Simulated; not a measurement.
# Cl4Be2Br, r2SCAN: a self-consistent calculation at fixed positions

Program: an electronic-structure code (development build), plane waves with its own PAW datasets. The cell is a crystal's, with a point defect. It was generated, and needn't be a real material.

## Input

Lengths are in Å, energies in eV and positions fractional. Keys for the starting density, mixing and convergence are left out.

```yaml
crystal:
  lattice:
    - [-0.191537, 0.010325, 5.563756]
    - [5.703683, 0.109131, -0.193662]
    - [3.048863, 5.383268, -2.869023]
  atoms:
    - { symbol: Cl, position: [0.11831, 0.097279, 0.22911] }
    - { symbol: Cl, position: [0.883636, 0.905502, 0.772408] }
    - { symbol: Cl, position: [0.401522, 0.321926, 0.780628] }
    - { symbol: Cl, position: [0.605666, 0.682249, 0.219787] }
    - { symbol: Be, position: [0.23881, 0.991893, 0.003401] }
    - { symbol: Be, position: [0.75427, 0.996323, 0.988786] }
    - { symbol: Br, position: [0.96163, 0.469368, 0.753221] }
kpoints:
  mp_grid: { grid: [4, 4, 4], shift: [0.0, 0.5, 0.0] }
magnetization:
  spin_polarized: false
scf:
  occupations: { method: fermi_dirac }
  lower_state_search: "off"
hamiltonian:
  pseudopotentials: { kind: paw }
  xc: r2scan
basis:
  ecutwfc: 500
```

## Result

- Free energy: -7318.7833 eV per cell, -1045.5405 eV per atom (its zero depends on the PAW datasets)
- Energy extrapolated to zero smearing: -7318.7098 eV per cell
- Valence electrons: 39
- k-points at the start of the run: 32
- Spin: not polarised

Electrons near each atom are the smooth valence density's integral over a sphere (radii in Å: Cl 1.28, Be 1.31, Br 1.40). The spheres may overlap, only waves up to 11 Å⁻¹ are summed, and the values aren't ionic charges.

| Atom | Electrons |
|---|---|
| Cl 1 | 6.24 |
| Cl 2 | 6.26 |
| Cl 3 | 6.26 |
| Cl 4 | 6.25 |
| Be 5 | 1.84 |
| Be 6 | 1.83 |
| Br 7 | 6.13 |

Long-wave Fourier components of the smooth valence density, as its integral over the cell times exp(-iG·r), in electrons:

| h k l | d, Å | Re | Im |
|---|---|---|---|
| 0 0 1 | 5.331 | 6.09 | 5.31 |
| 0 1 1 | 5.102 | 7.05 | -5.05 |
| 0 1 0 | 4.942 | 1.50 | -0.96 |
| 1 0 0 | 4.937 | 4.30 | 1.34 |
| 1 0 -1 | 4.914 | 1.74 | -4.66 |
| 1 -1 -1 | 4.118 | -0.42 | 4.53 |
| 1 1 0 | 3.845 | -3.26 | -1.73 |
| 1 -1 -2 | 3.297 | -11.6 | 0.24 |
| 1 -1 0 | 3.222 | 11.1 | -0.19 |
| 1 1 1 | 3.164 | -13.2 | -2.39 |
| 1 1 -1 | 3.075 | 12.6 | 2.32 |
| 0 1 2 | 3.068 | 2.16 | 0.68 |
| 1 0 1 | 3.001 | -1.55 | 2.81 |
| 1 0 -2 | 2.986 | -2.70 | -0.97 |

This state isn't known to be the ground state.
